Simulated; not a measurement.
# Co2O4H2, PBE with spin-orbit coupling: a self-consistent calculation at fixed positions

Program: an electronic-structure code (development build), plane waves with its own PAW datasets. The cell is a known structure type with other elements put in, at an estimated volume. It was generated, and needn't be a real material. It carries a charge of +1 e.

## Input

Lengths are in Å, energies in eV and positions fractional. Keys for the starting density, mixing and convergence are left out.

```yaml
crystal:
  lattice:
    - [4.54251402, 0.0, 0.0]
    - [0.0, 4.06954455, 0.0]
    - [0.0, 0.0, 2.72919042]
  atoms:
    - { symbol: Co, position: [0.0, 0.27452, 0.0], spin: 3, spin_axis: [1.0, 0.0, 0.0] }
    - { symbol: Co, position: [0.5, 0.72548, 0.5], spin: 3, spin_axis: [1.0, 0.0, 0.0] }
    - { symbol: O, position: [0.342, 0.4985, 0.0] }
    - { symbol: O, position: [0.842, 0.5015, 0.5] }
    - { symbol: O, position: [0.64559, 0.99916, 0.0] }
    - { symbol: O, position: [0.14559, 0.00084, 0.5] }
    - { symbol: H, position: [0.527874, 0.18762, 0.0] }
    - { symbol: H, position: [0.027874, 0.81238, 0.5] }
kpoints:
  mp_grid: { grid: [4, 5, 7], shift: [0.5, 0.0, 0.0] }
magnetization:
  noncollinear: true
  spin_orbit: true
scf:
  occupations: { method: fermi_dirac }
hamiltonian:
  pseudopotentials: { kind: paw_fr }
  xc: pbe
total_charge: 1
basis:
  ecutwfc: 420
```

## Result

- Free energy: -12564.6045 eV per cell, -1570.5756 eV per atom (its zero depends on the PAW datasets)
- Energy extrapolated to zero smearing: -12564.5543 eV per cell
- Valence electrons: 59
- k-points at the start of the run: 36
- Spin: spinor wavefunctions
- Total spin moment of the cell: about (0.9, 0.0, 0.0) μB

Electrons near each atom are the smooth valence density's integral over a sphere (radii in Å: Co 1.39, O 0.95, H 0.66). The spheres may overlap, only waves up to 11 Å⁻¹ are summed, and the values aren't ionic charges. The spin moments are the program's own, under a smooth weight round each atom that overlaps its neighbours', so an atom can show some of a neighbour's spin and they needn't add up to the total.

| Atom | Electrons | Spin moment (x, y, z), μB |
|---|---|---|
| Co 1 | 18.39 | 0.34, 0.01, 0.00 |
| Co 2 | 18.39 | 0.34, -0.01, 0.00 |
| O 3 | 5.75 | 0.16, 0.00, 0.00 |
| O 4 | 5.75 | 0.16, 0.00, 0.00 |
| O 5 | 5.92 | 0.06, 0.00, 0.00 |
| O 6 | 5.92 | 0.06, 0.00, 0.00 |
| H 7 | 1.19 | 0.05, 0.00, 0.00 |
| H 8 | 1.19 | 0.05, 0.00, 0.00 |

Long-wave Fourier components of the smooth valence density, as the integral over the cell of the density times exp(-iG·r), in electrons:

| h k l | d, Å | Re | Im |
|---|---|---|---|
| 0 1 0 | 4.069 | -3.77 | 0.00 |
| 1 1 0 | 3.031 | 0.08 | -23.6 |
| 1 -1 0 | 3.031 | -0.08 | 23.6 |
| 1 0 1 | 2.339 | 12.3 | -0.17 |
| 1 0 -1 | 2.339 | 12.3 | -0.17 |
| 2 0 0 | 2.271 | 17.2 | -0.69 |
| 0 1 1 | 2.267 | 0.00 | -21.5 |
| 0 1 -1 | 2.267 | 0.00 | -21.5 |
| 0 2 0 | 2.035 | -6.52 | 0.00 |
| 1 1 1 | 2.028 | -3.66 | 10.0 |
| 1 1 -1 | 2.028 | -3.66 | 10.0 |
| 1 -1 1 | 2.028 | -3.66 | 10.0 |
| 1 -1 -1 | 2.028 | -3.66 | 10.0 |
| 2 1 0 | 1.983 | -1.82 | -11.3 |

This state isn't known to be the ground state.
